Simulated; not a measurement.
# GaI6, r2SCAN: a self-consistent calculation at fixed positions

Program: an electronic-structure code (development build), plane waves with its own PAW datasets. The system is an isolated atom, molecule or cluster in a periodic box.

## Input

Lengths are in Å, energies in eV and positions fractional. Keys for the starting density, mixing and convergence are left out.

```yaml
crystal:
  lattice:
    - [14.774011, 0.0, 0.0]
    - [0.0, 14.805658, 0.0]
    - [0.0, 0.0, 14.814044]
  atoms:
    - { symbol: Ga, position: [0.502373294, 0.495447922, 0.501004949] }
    - { symbol: I, position: [0.532526151, 0.662403044, 0.505739995] }
    - { symbol: I, position: [0.499619433, 0.503394499, 0.33740585] }
    - { symbol: I, position: [0.469482006, 0.337596956, 0.49300111] }
    - { symbol: I, position: [0.504358911, 0.486440103, 0.66259415] }
    - { symbol: I, position: [0.338320099, 0.52745387, 0.511382644] }
    - { symbol: I, position: [0.661679901, 0.46587744, 0.496646426] }
kpoints:
  mp_grid: { grid: [1, 1, 1], shift: [0.0, 0.0, 0.0] }
magnetization:
  spin_polarized: true
scf:
  occupations: { method: cold, width: 0.0474 }
hamiltonian:
  pseudopotentials: { kind: paw }
  xc: r2scan
basis:
  ecutwfc: 500
```

## Result

- Free energy: -48954.9005 eV per cell, -6993.5572 eV per atom (its zero depends on the PAW datasets)
- Energy extrapolated to zero smearing: -48954.9005 eV per cell
- Valence electrons: 115
- k-points at the start of the run: 1
- Spin: collinear
- Total spin moment of the cell: about 3.0 μB

Electrons near each atom are the smooth valence density's integral over a sphere (radii in Å: Ga 1.40, I 1.40). The spheres may overlap, only waves up to 11 Å⁻¹ are summed, and the values aren't ionic charges. The spin moments are the program's own, from other spheres that don't overlap.

| Atom | Electrons | Spin moment, μB |
|---|---|---|
| Ga 1 | 13.02 | -0.02 |
| I 2 | 15.10 | 0.26 |
| I 3 | 15.13 | 0.23 |
| I 4 | 15.14 | 0.23 |
| I 5 | 15.14 | 0.23 |
| I 6 | 15.11 | 0.26 |
| I 7 | 15.14 | 0.23 |

Long-wave Fourier components of the smooth valence density, as its integral over the cell times exp(-iG·r), in electrons:

| h k l | d, Å | Re | Im |
|---|---|---|---|
| 0 0 1 | 14.814 | -96.2 | 0.78 |
| 0 1 0 | 14.806 | -95.6 | -2.07 |
| 1 0 0 | 14.774 | -95.8 | 0.81 |
| 0 1 1 | 10.472 | 77.9 | 0.78 |
| 0 1 -1 | 10.472 | 77.7 | 2.30 |
| 1 0 1 | 10.461 | 78.5 | -1.00 |
| 1 0 -1 | 10.461 | 77.3 | -0.26 |
| 1 1 0 | 10.458 | 77.8 | 1.17 |
| 1 -1 0 | 10.458 | 78.0 | -2.32 |
| 1 1 1 | 8.544 | -61.8 | -0.30 |
| 1 1 -1 | 8.544 | -60.0 | -1.33 |
| 1 -1 1 | 8.544 | -61.6 | 1.86 |
| 1 -1 -1 | 8.544 | -60.7 | 1.41 |
| 0 0 2 | 7.407 | 59.2 | -1.45 |

This state isn't known to be the ground state.
